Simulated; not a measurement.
# O8W2Co2, PBE +U: a self-consistent calculation at fixed positions

Program: an electronic-structure code (development build), plane waves with its own PAW datasets. The cell is a known structure type with other elements put in, at an estimated volume. It was generated, and needn't be a real material.

## Input

Lengths are in Å, energies in eV and positions fractional. Keys for the starting density, mixing and convergence are left out.

```yaml
crystal:
  lattice:
    - [4.71421704, 0.0, 0.0]
    - [0.0, 5.61976712, 0.0]
    - [-0.10042583, 0.0, 4.87570349]
  atoms:
    - { symbol: O, position: [0.2524, 0.3707, 0.3918] }
    - { symbol: O, position: [0.7476, 0.3707, 0.1082] }
    - { symbol: O, position: [0.7476, 0.6293, 0.6082] }
    - { symbol: O, position: [0.2524, 0.6293, 0.8918] }
    - { symbol: O, position: [0.2132, 0.1026, 0.9394] }
    - { symbol: O, position: [0.7868, 0.1026, 0.5606] }
    - { symbol: O, position: [0.7868, 0.8974, 0.0606] }
    - { symbol: O, position: [0.2132, 0.8974, 0.4394] }
    - { symbol: W, position: [0.0, 0.1853, 0.25] }
    - { symbol: W, position: [0.0, 0.8147, 0.75] }
    - { symbol: Co, position: [0.5, 0.6866, 0.25] }
    - { symbol: Co, position: [0.5, 0.3134, 0.75] }
kpoints:
  mp_grid: { grid: [4, 3, 4], shift: [0.0, 0.5, 0.0] }
magnetization:
  spin_polarized: true
scf:
  occupations: { method: gaussian, width: 0.0142 }
hamiltonian:
  pseudopotentials: { kind: paw }
  xc: pbe
  hubbard:
    projectors: all-electron-ortho-atomic
    sites:
      - { species: Co, l: d, u_eff: 2.14 }
      - { species: W, l: d, u_eff: 3.67 }
basis:
  ecutwfc: 420
```

## Result

- Free energy: -35551.2572 eV per cell, -2962.6048 eV per atom (its zero depends on the PAW datasets)
- Energy extrapolated to zero smearing: -35551.2572 eV per cell
- Valence electrons: 110
- k-points at the start of the run: 26 (the crystal's symmetry wasn't imposed)
- Spin: collinear
- Total spin moment of the cell: about 0.0 μB

Electrons near each atom are the smooth valence density's integral over a sphere (radii in Å: O 0.95, W 1.40, Co 1.39). The spheres may overlap, only waves up to 11 Å⁻¹ are summed, and the values aren't ionic charges. The spin moments are the program's own, from other spheres that don't overlap.

| Atom | Electrons | Spin moment, μB |
|---|---|---|
| O 1 | 5.89 | 0.00 |
| O 2 | 5.88 | -0.01 |
| O 3 | 5.88 | 0.01 |
| O 4 | 5.89 | 0.00 |
| O 5 | 5.84 | -0.03 |
| O 6 | 5.84 | -0.03 |
| O 7 | 5.84 | 0.03 |
| O 8 | 5.84 | 0.03 |
| W 9 | 14.19 | -0.01 |
| W 10 | 14.19 | 0.01 |
| Co 11 | 16.33 | 2.52 |
| Co 12 | 16.33 | -2.52 |

Long-wave Fourier components of the smooth valence density, as its integral over the cell times exp(-iG·r), in electrons:

| h k l | d, Å | Re | Im |
|---|---|---|---|
| 0 1 0 | 5.620 | -0.46 | 0.00 |
| 1 0 0 | 4.713 | -4.27 | 0.00 |
| 0 1 1 | 3.683 | 4.51 | 0.02 |
| 0 1 -1 | 3.683 | -4.51 | 0.02 |
| 1 1 0 | 3.611 | 20.8 | -0.02 |
| 1 -1 0 | 3.611 | 20.8 | -0.02 |
| 1 1 -1 | 2.924 | 34.6 | -0.01 |
| 1 -1 -1 | 2.924 | -34.6 | 0.01 |
| 1 1 1 | 2.880 | -33.5 | -0.03 |
| 1 -1 1 | 2.880 | 33.5 | 0.03 |
| 0 2 0 | 2.810 | -22.2 | 0.00 |
| 0 0 2 | 2.438 | -18.9 | -0.01 |
| 0 2 1 | 2.434 | -8.79 | 0.03 |
| 0 2 -1 | 2.434 | 8.79 | 0.03 |

This state isn't known to be the ground state.
